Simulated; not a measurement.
# S6Ga6B2, a composed functional: a self-consistent calculation at fixed positions

Program: an electronic-structure code (development build), plane waves with its own PAW datasets. The cell is a crystal's, with a point defect. It was generated, and needn't be a real material.

## Input

Lengths are in Å, energies in eV and positions fractional. Keys for the starting density, mixing and convergence are left out.

```yaml
crystal:
  lattice:
    - [4.918888, 0.035882, -0.041908]
    - [0.063928, 8.735263, 0.006211]
    - [-0.905825, -0.001995, 6.025339]
  atoms:
    - { symbol: S, position: [0.66915, 0.240266, 0.450835] }
    - { symbol: S, position: [0.349374, 0.714395, 0.518248] }
    - { symbol: Ga, position: [0.750519, 0.556297, 0.348962] }
    - { symbol: Ga, position: [0.258183, 0.080629, 0.675512] }
    - { symbol: Ga, position: [0.293054, 0.446435, 0.660937] }
    - { symbol: Ga, position: [0.715924, 0.95172, 0.319261] }
    - { symbol: B, position: [0.375549, 0.281781, 0.244585] }
    - { symbol: S, position: [0.603861, 0.766086, 0.754235] }
    - { symbol: S, position: [0.263022, 0.126764, 0.152794] }
    - { symbol: S, position: [0.765464, 0.57942, 0.826507] }
    - { symbol: B, position: [0.797882, 0.913033, 0.822903] }
    - { symbol: S, position: [0.25149, 0.427201, 0.171275] }
    - { symbol: Ga, position: [0.85438, 0.252723, 0.017425] }
    - { symbol: Ga, position: [0.218193, 0.764233, 0.021087] }
kpoints:
  mp_grid: { grid: [4, 2, 3], shift: [0.5, 0.0, 0.0] }
magnetization:
  spin_polarized: false
scf:
  occupations: { method: fermi_dirac }
  lower_state_search: "off"
hamiltonian:
  pseudopotentials: { kind: paw }
  xc: { exchange: { rpw86: 0.6, pbe: 0.4 }, correlation: lda }
total_charge: -1
basis:
  ecutwfc: 420
```

## Result

- Free energy: -28884.3902 eV per cell, -2063.1707 eV per atom (its zero depends on the PAW datasets)
- Energy extrapolated to zero smearing: -28884.3343 eV per cell
- Valence electrons: 121
- k-points at the start of the run: 12
- Spin: not polarised

Electrons near each atom are the smooth valence density's integral over a sphere (radii in Å: S 1.32, Ga 1.40, B 1.15). The spheres may overlap, only waves up to 11 Å⁻¹ are summed, and the values aren't ionic charges.

| Atom | Electrons |
|---|---|
| S 1 | 5.63 |
| S 2 | 5.95 |
| Ga 3 | 11.79 |
| Ga 4 | 11.70 |
| Ga 5 | 11.87 |
| Ga 6 | 11.76 |
| B 7 | 4.79 |
| S 8 | 6.94 |
| S 9 | 6.04 |
| S 10 | 5.90 |
| B 11 | 3.05 |
| S 12 | 6.16 |
| Ga 13 | 11.98 |
| Ga 14 | 11.82 |

Long-wave Fourier components of the smooth valence density, as its integral over the cell times exp(-iG·r), in electrons:

| h k l | d, Å | Re | Im |
|---|---|---|---|
| 0 1 0 | 8.735 | -4.09 | -1.89 |
| 0 0 1 | 6.017 | -0.76 | -2.84 |
| 0 1 1 | 4.959 | 1.86 | -2.00 |
| 0 1 -1 | 4.952 | 4.64 | 0.84 |
| 1 0 0 | 4.858 | -5.88 | -2.71 |
| 0 2 0 | 4.367 | 1.70 | -3.95 |
| 1 1 0 | 4.272 | -0.73 | -5.17 |
| 1 -1 0 | 4.219 | 1.72 | 4.75 |
| 1 0 -1 | 4.108 | -5.68 | -1.89 |
| 1 1 -1 | 3.734 | 9.48 | -5.06 |
| 1 -1 -1 | 3.701 | -16.4 | -5.41 |
| 0 2 1 | 3.537 | -22.2 | 4.47 |
| 0 2 -1 | 3.532 | -28.5 | 4.61 |
| 1 0 1 | 3.519 | 34.6 | -5.09 |

This state isn't known to be the ground state.
